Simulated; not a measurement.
# Mo2AsO8Cs, a composed functional: a self-consistent calculation at fixed positions

Program: an electronic-structure code (development build), plane waves with its own PAW datasets. The cell is a known structure type with other elements put in, at an estimated volume. It was generated, and needn't be a real material.

## Input

Lengths are in Å, energies in eV and positions fractional. Keys for the starting density, mixing and convergence are left out.

```yaml
crystal:
  lattice:
    - [5.842268, 0.0, 0.0]
    - [-2.921134, 5.059557, 0.0]
    - [0.0, 0.0, 8.229942]
  atoms:
    - { symbol: Mo, position: [0.6667, 0.3333, 0.28729] }
    - { symbol: Mo, position: [0.3333, 0.6667, 0.71271] }
    - { symbol: As, position: [0.0, 0.0, 0.5] }
    - { symbol: O, position: [0.6667, 0.3333, 0.0735] }
    - { symbol: O, position: [0.3333, 0.6667, 0.9265] }
    - { symbol: Cs, position: [0.0, 0.0, 0.0] }
    - { symbol: O, position: [0.1627, 0.8373, 0.6445] }
    - { symbol: O, position: [0.1627, 0.3254, 0.6445] }
    - { symbol: O, position: [0.6746, 0.8373, 0.6445] }
    - { symbol: O, position: [0.8373, 0.1627, 0.3555] }
    - { symbol: O, position: [0.3254, 0.1627, 0.3555] }
    - { symbol: O, position: [0.8373, 0.6746, 0.3555] }
kpoints:
  mp_grid: { grid: [4, 4, 3], shift: [0.0, 0.0, 0.5] }
magnetization:
  spin_polarized: false
scf:
  occupations: { method: fermi_dirac }
  lower_state_search: "off"
hamiltonian:
  pseudopotentials: { kind: paw }
  xc:
    exchange: { pbe: { weight: 1.0, kappa: 0.842, mu: 0.1196 } }
    correlation: pbesol
basis:
  ecutwfc: 420
```

## Result

- Free energy: -24668.5911 eV per cell, -2055.7159 eV per atom (its zero depends on the PAW datasets)
- Energy extrapolated to zero smearing: -24668.5910 eV per cell
- Valence electrons: 100
- k-points at the start of the run: 17
- Spin: not polarised

Electrons near each atom are the smooth valence density's integral over a sphere (radii in Å: Mo 1.40, As 1.40, O 0.95, Cs 1.40). The spheres may overlap, only waves up to 11 Å⁻¹ are summed, and the values aren't ionic charges.

| Atom | Electrons |
|---|---|
| Mo 1 | 14.06 |
| Mo 2 | 14.06 |
| As 3 | 14.30 |
| O 4 | 5.64 |
| O 5 | 5.64 |
| Cs 6 | 6.68 |
| O 7 | 5.70 |
| O 8 | 5.70 |
| O 9 | 5.70 |
| O 10 | 5.70 |
| O 11 | 5.70 |
| O 12 | 5.70 |

Long-wave Fourier components of the smooth valence density, as its integral over the cell times exp(-iG·r), in electrons:

| h k l | d, Å | Re | Im |
|---|---|---|---|
| 0 0 1 | 8.230 | -23.2 | 0.00 |
| 0 1 0 | 5.060 | 8.50 | 0.00 |
| 1 0 0 | 5.060 | 8.50 | 0.00 |
| 1 -1 0 | 5.060 | 8.48 | 0.00 |
| 0 1 1 | 4.310 | -40.4 | 0.00 |
| 0 1 -1 | 4.310 | 14.6 | 0.00 |
| 1 0 1 | 4.310 | 14.6 | 0.00 |
| 1 0 -1 | 4.310 | -40.4 | 0.00 |
| 1 -1 1 | 4.310 | -40.4 | 0.00 |
| 1 -1 -1 | 4.310 | 14.6 | 0.00 |
| 0 0 2 | 4.115 | -2.08 | 0.00 |
| 0 1 2 | 3.192 | 23.6 | 0.00 |
| 0 1 -2 | 3.192 | 9.36 | 0.00 |
| 1 0 2 | 3.192 | 9.36 | 0.00 |

This state isn't known to be the ground state.
